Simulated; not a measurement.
# Na2Au2O4, r2SCAN50: a self-consistent calculation at fixed positions

Program: an electronic-structure code (development build), plane waves with its own PAW datasets. The cell matches entry 8101055 of the Crystallography Open Database, at 0.998 times its volume per atom.

## Input

Lengths are in Å, energies in eV and positions fractional. Keys for the starting density, mixing and convergence are left out.

```yaml
crystal:
  lattice:
    - [3.892494, 0.0, 0.0]
    - [1.946247, -5.681966, 0.0]
    - [0.0, 0.0, -5.680467]
  atoms:
    - { symbol: Na, position: [0.312, 0.376, 0.75] }
    - { symbol: Na, position: [0.688, 0.624, 0.25] }
    - { symbol: Au, position: [0.984, 0.032, 0.75] }
    - { symbol: Au, position: [0.016, 0.968, 0.25] }
    - { symbol: O, position: [0.118, 0.764, 0.0] }
    - { symbol: O, position: [0.882, 0.236, 0.5] }
    - { symbol: O, position: [0.882, 0.236, 0.0] }
    - { symbol: O, position: [0.118, 0.764, 0.5] }
kpoints:
  mp_grid: { grid: [4, 2, 2], shift: [0, 0, 0] }
magnetization:
  spin_polarized: false
scf:
  occupations: { method: fermi_dirac }
hamiltonian:
  pseudopotentials: { kind: paw }
  xc: r2scan50
basis:
  ecutwfc: 500
```

## Result

The hybrid ran on the mesh above. Its free energy and density were then corrected to a 5×3×3 mesh, by adding the change that an r2SCAN run showed between the two meshes.

- Free energy: -31555.3997 eV per cell, -3944.4250 eV per atom (its zero depends on the PAW datasets)
- Valence electrons: 80
- k-points at the start of the run: 12
- Spin: not polarised

Electrons near each atom are the smooth valence density's integral over a sphere (radii in Å: Na 1.40, Au 1.40, O 0.95). The spheres may overlap, only waves up to 11 Å⁻¹ are summed, and the values aren't ionic charges.

| Atom | Electrons |
|---|---|
| Na 1 | 8.28 |
| Na 2 | 8.28 |
| Au 3 | 18.68 |
| Au 4 | 18.68 |
| O 5 | 5.80 |
| O 6 | 5.80 |
| O 7 | 5.80 |
| O 8 | 5.80 |

Long-wave Fourier components of the smooth valence density, as the integral over the cell of the density times exp(-iG·r), in electrons:

| h k l | d, Å | Re | Im |
|---|---|---|---|
| 0 1 0 | 5.682 | 22.3 | 0.00 |
| 0 1 1 | 4.017 | 16.0 | 0.00 |
| 0 1 -1 | 4.017 | -16.0 | 0.00 |
| 1 0 0 | 3.683 | 35.9 | 0.00 |
| 1 1 0 | 3.683 | 35.9 | 0.00 |
| 1 0 1 | 3.090 | 10.1 | 0.00 |
| 1 0 -1 | 3.090 | -10.1 | 0.00 |
| 1 1 1 | 3.090 | -10.1 | 0.00 |
| 1 1 -1 | 3.090 | 10.1 | 0.00 |
| 0 2 0 | 2.841 | 3.21 | 0.00 |
| 0 0 2 | 2.840 | -17.6 | 0.00 |
| 1 2 0 | 2.715 | 21.6 | 0.00 |
| 1 -1 0 | 2.715 | 21.6 | 0.00 |
| 0 2 1 | 2.541 | -4.61 | 0.00 |

This state isn't known to be the ground state.
